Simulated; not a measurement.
# Al8O8Cl8, a composed functional: a self-consistent calculation at fixed positions

Program: an electronic-structure code (development build), plane waves with its own PAW datasets. The cell is strained, with displaced atoms. It was generated, and needn't be a real material.

## Input

Lengths are in Å, energies in eV and positions fractional. Keys for the starting density, mixing and convergence are left out.

```yaml
crystal:
  lattice:
    - [7.172355, 8.8e-05, -0.000562]
    - [8.8e-05, 7.157947, -0.00102]
    - [-0.000596, -0.001084, 7.60275]
  atoms:
    - { symbol: Al, position: [0.000584, 0.251994, 0.064659] }
    - { symbol: Al, position: [0.987852, 0.741674, 0.07373] }
    - { symbol: Al, position: [0.496281, 0.241278, 0.056783] }
    - { symbol: Al, position: [0.498282, 0.741845, 0.068922] }
    - { symbol: Al, position: [0.25499, 0.007742, 0.929155] }
    - { symbol: Al, position: [0.246169, 0.503409, 0.920492] }
    - { symbol: Al, position: [0.764855, 0.998694, 0.918972] }
    - { symbol: Al, position: [0.742324, 0.511573, 0.935635] }
    - { symbol: O, position: [0.993848, 0.023048, 0.931368] }
    - { symbol: O, position: [0.99357, 0.487274, 0.956001] }
    - { symbol: O, position: [0.497905, 0.996262, 0.94391] }
    - { symbol: O, position: [0.503027, 0.499466, 0.936881] }
    - { symbol: O, position: [0.255726, 0.264802, 0.071691] }
    - { symbol: O, position: [0.261254, 0.767536, 0.04667] }
    - { symbol: O, position: [0.750023, 0.230807, 0.057079] }
    - { symbol: O, position: [0.731906, 0.764674, 0.061408] }
    - { symbol: Cl, position: [0.014308, 0.976685, 0.297446] }
    - { symbol: Cl, position: [0.990657, 0.493078, 0.294051] }
    - { symbol: Cl, position: [0.503977, 0.998999, 0.293856] }
    - { symbol: Cl, position: [0.485457, 0.507904, 0.300877] }
    - { symbol: Cl, position: [0.234494, 0.222452, 0.697567] }
    - { symbol: Cl, position: [0.252924, 0.752009, 0.709375] }
    - { symbol: Cl, position: [0.724466, 0.251229, 0.697581] }
    - { symbol: Cl, position: [0.727314, 0.753965, 0.69949] }
kpoints:
  mp_grid: { grid: [3, 3, 3], shift: [0.0, 0.0, 0.5] }
magnetization:
  spin_polarized: false
scf:
  occupations: { method: cold, width: 0.2407 }
  lower_state_search: "off"
hamiltonian:
  pseudopotentials: { kind: paw }
  xc:
    exchange: { pbe: { weight: 1.0, kappa: 0.781, mu: 0.1736 } }
    correlation: pbesol
basis:
  ecutwfc: 420
```

## Result

- Free energy: -17386.5567 eV per cell, -724.4399 eV per atom (its zero depends on the PAW datasets)
- Energy extrapolated to zero smearing: -17386.5567 eV per cell
- Valence electrons: 128
- k-points at the start of the run: 14
- Spin: not polarised

Electrons near each atom are the smooth valence density's integral over a sphere (radii in Å: Al 1.40, O 0.95, Cl 1.28). The spheres may overlap, only waves up to 11 Å⁻¹ are summed, and the values aren't ionic charges.

| Atom | Electrons |
|---|---|
| Al 1 | 3.58 |
| Al 2 | 2.79 |
| Al 3 | 3.50 |
| Al 4 | 4.01 |
| Al 5 | 3.46 |
| Al 6 | 3.01 |
| Al 7 | 3.70 |
| Al 8 | 3.39 |
| O 9 | 5.91 |
| O 10 | 5.91 |
| O 11 | 5.90 |
| O 12 | 5.90 |
| O 13 | 5.87 |
| O 14 | 5.88 |
| O 15 | 5.87 |
| O 16 | 5.91 |
| Cl 17 | 6.22 |
| Cl 18 | 6.24 |
| Cl 19 | 6.25 |
| Cl 20 | 6.22 |
| Cl 21 | 6.23 |
| Cl 22 | 6.26 |
| Cl 23 | 6.22 |
| Cl 24 | 6.22 |

Long-wave Fourier components of the smooth valence density, as its integral over the cell times exp(-iG·r), in electrons:

| h k l | d, Å | Re | Im |
|---|---|---|---|
| 0 0 1 | 7.603 | 43.4 | -0.03 |
| 1 0 0 | 7.172 | -2.76 | -0.14 |
| 0 1 0 | 7.158 | 2.50 | -0.03 |
| 1 0 -1 | 5.218 | -0.22 | 1.38 |
| 1 0 1 | 5.217 | -1.10 | -0.63 |
| 0 1 -1 | 5.212 | 0.14 | -2.04 |
| 0 1 1 | 5.211 | 1.33 | 0.71 |
| 1 1 0 | 5.067 | -0.05 | -2.68 |
| 1 -1 0 | 5.066 | -0.23 | 2.24 |
| 1 1 -1 | 4.217 | -2.17 | -3.28 |
| 1 -1 1 | 4.216 | -1.09 | 3.22 |
| 1 -1 -1 | 4.216 | -1.31 | 2.57 |
| 1 1 1 | 4.215 | 1.55 | 1.32 |
| 0 0 2 | 3.801 | 3.62 | -0.39 |

This state isn't known to be the ground state.
